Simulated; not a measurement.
# Ge4Ru4, r2SCAN: a self-consistent calculation at fixed positions

Program: an electronic-structure code (development build), plane waves with its own PAW datasets. The cell is a known structure type with other elements put in, then strained and with its atoms displaced. It was generated, and needn't be a real material.

## Input

Lengths are in Å, energies in eV and positions fractional. Keys for the starting density, mixing and convergence are left out.

```yaml
crystal:
  lattice:
    - [5.536039, 0.004626, 0.044449]
    - [0.002673, 3.171888, 0.016436]
    - [0.050167, 0.032109, 6.278195]
  atoms:
    - { symbol: Ge, position: [0.22624, 0.26038, 0.568656] }
    - { symbol: Ge, position: [0.242643, 0.734124, 0.062371] }
    - { symbol: Ge, position: [0.69162, 0.263335, 0.894919] }
    - { symbol: Ge, position: [0.78239, 0.736687, 0.417944] }
    - { symbol: Ru, position: [0.968217, 0.313907, 0.193825] }
    - { symbol: Ru, position: [0.489216, 0.747875, 0.71367] }
    - { symbol: Ru, position: [0.498634, 0.192468, 0.296997] }
    - { symbol: Ru, position: [0.011, 0.750397, 0.800777] }
kpoints:
  mp_grid: { grid: [3, 6, 3], shift: [0.0, 0.5, 0.5] }
magnetization:
  spin_polarized: false
scf:
  occupations: { method: fermi_dirac }
  lower_state_search: "off"
hamiltonian:
  pseudopotentials: { kind: paw }
  xc: r2scan
basis:
  ecutwfc: 500
```

## Result

- Free energy: -40772.2247 eV per cell, -5096.5281 eV per atom (its zero depends on the PAW datasets)
- Energy extrapolated to zero smearing: -40772.1397 eV per cell
- Valence electrons: 120
- k-points at the start of the run: 27
- Spin: not polarised

Electrons near each atom are the smooth valence density's integral over a sphere (radii in Å: Ge 1.40, Ru 1.40). The spheres may overlap, only waves up to 11 Å⁻¹ are summed, and the values aren't ionic charges.

| Atom | Electrons |
|---|---|
| Ge 1 | 13.79 |
| Ge 2 | 14.13 |
| Ge 3 | 13.86 |
| Ge 4 | 13.89 |
| Ru 5 | 15.84 |
| Ru 6 | 15.87 |
| Ru 7 | 15.59 |
| Ru 8 | 15.83 |

Long-wave Fourier components of the smooth valence density, as the integral over the cell of the density times exp(-iG·r), in electrons:

| h k l | d, Å | Re | Im |
|---|---|---|---|
| 0 0 1 | 6.277 | 1.20 | 2.37 |
| 1 0 0 | 5.535 | 0.20 | -0.20 |
| 1 0 1 | 4.185 | 11.2 | -3.77 |
| 1 0 -1 | 4.119 | 4.90 | 2.18 |
| 0 1 0 | 3.172 | -3.86 | 1.49 |
| 0 0 2 | 3.139 | -12.3 | 4.29 |
| 0 1 1 | 2.843 | -18.6 | 2.24 |
| 0 1 -1 | 2.819 | 13.5 | 1.85 |
| 2 0 0 | 2.768 | 1.64 | -2.55 |
| 1 1 0 | 2.754 | -4.08 | 3.81 |
| 1 -1 0 | 2.750 | -8.96 | -5.19 |
| 1 0 2 | 2.749 | -25.1 | -10.3 |
| 1 0 -2 | 2.712 | 30.7 | -1.52 |
| 2 0 1 | 2.548 | 11.5 | -5.10 |

This state isn't known to be the ground state.
